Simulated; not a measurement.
# O6B2Gd2, PBE: a self-consistent calculation at fixed positions

Program: an electronic-structure code (development build), plane waves with its own PAW datasets. The cell is strained, with displaced atoms. It was generated, and needn't be a real material.

## Input

Lengths are in Å, energies in eV and positions fractional. Keys for the starting density, mixing and convergence are left out.

```yaml
crystal:
  lattice:
    - [2.063942, 3.565559, 0.001781]
    - [-2.05704, 3.561574, 0.002292]
    - [-0.001067, 0.00491, 8.590457]
  atoms:
    - { symbol: O, position: [0.157598, 0.144, 0.254914] }
    - { symbol: O, position: [0.849832, 0.316699, 0.733681] }
    - { symbol: O, position: [0.698382, 0.223895, 0.249794] }
    - { symbol: O, position: [0.868859, 0.852298, 0.750742] }
    - { symbol: O, position: [0.144673, 0.724478, 0.233419] }
    - { symbol: O, position: [0.333598, 0.859938, 0.753376] }
    - { symbol: B, position: [0.316417, 0.369133, 0.25121] }
    - { symbol: B, position: [0.658312, 0.68348, 0.739927] }
    - { symbol: Gd, position: [0.969505, 0.022993, 0.00404] }
    - { symbol: Gd, position: [0.0312, 0.975173, 0.51694] }
kpoints:
  mp_grid: { grid: [5, 5, 2], shift: [0.0, 0.0, 0.5] }
magnetization:
  spin_polarized: false
scf:
  occupations: { method: fermi_dirac }
  lower_state_search: "off"
hamiltonian:
  pseudopotentials: { kind: paw }
  xc: pbe
basis:
  ecutwfc: 420
```

## Result

- Free energy: -22361.4833 eV per cell, -2236.1483 eV per atom (its zero depends on the PAW datasets)
- Energy extrapolated to zero smearing: -22360.6916 eV per cell
- Valence electrons: 78
- k-points at the start of the run: 25
- Spin: not polarised

Electrons near each atom are the smooth valence density's integral over a sphere (radii in Å: O 0.95, B 1.15, Gd 1.40). The spheres may overlap, only waves up to 11 Å⁻¹ are summed, and the values aren't ionic charges.

| Atom | Electrons |
|---|---|
| O 1 | 5.86 |
| O 2 | 5.94 |
| O 3 | 5.85 |
| O 4 | 5.90 |
| O 5 | 5.99 |
| O 6 | 6.12 |
| B 7 | 5.90 |
| B 8 | 6.95 |
| Gd 9 | 15.91 |
| Gd 10 | 15.96 |

Long-wave Fourier components of the smooth valence density, as the integral over the cell of the density times exp(-iG·r), in electrons:

| h k l | d, Å | Re | Im |
|---|---|---|---|
| 0 0 1 | 8.591 | -0.12 | 1.37 |
| 0 0 2 | 4.295 | -9.12 | -5.32 |
| 1 0 0 | 3.571 | 30.0 | -0.16 |
| 0 1 0 | 3.565 | 29.2 | -0.12 |
| 1 1 0 | 3.564 | 31.9 | -2.55 |
| 1 0 1 | 3.297 | -8.48 | 3.93 |
| 1 0 -1 | 3.297 | 8.55 | 3.21 |
| 0 1 1 | 3.293 | -9.20 | 0.02 |
| 1 1 1 | 3.293 | 8.00 | -0.04 |
| 0 1 -1 | 3.291 | 9.64 | -4.66 |
| 1 1 -1 | 3.290 | -7.44 | 3.93 |
| 0 0 3 | 2.864 | 0.73 | 2.22 |
| 1 0 2 | 2.746 | 13.8 | -3.34 |
| 1 0 -2 | 2.745 | 13.4 | 3.47 |

This state isn't known to be the ground state. Spin polarisation was switched off, and a magnetic state may lie much lower.
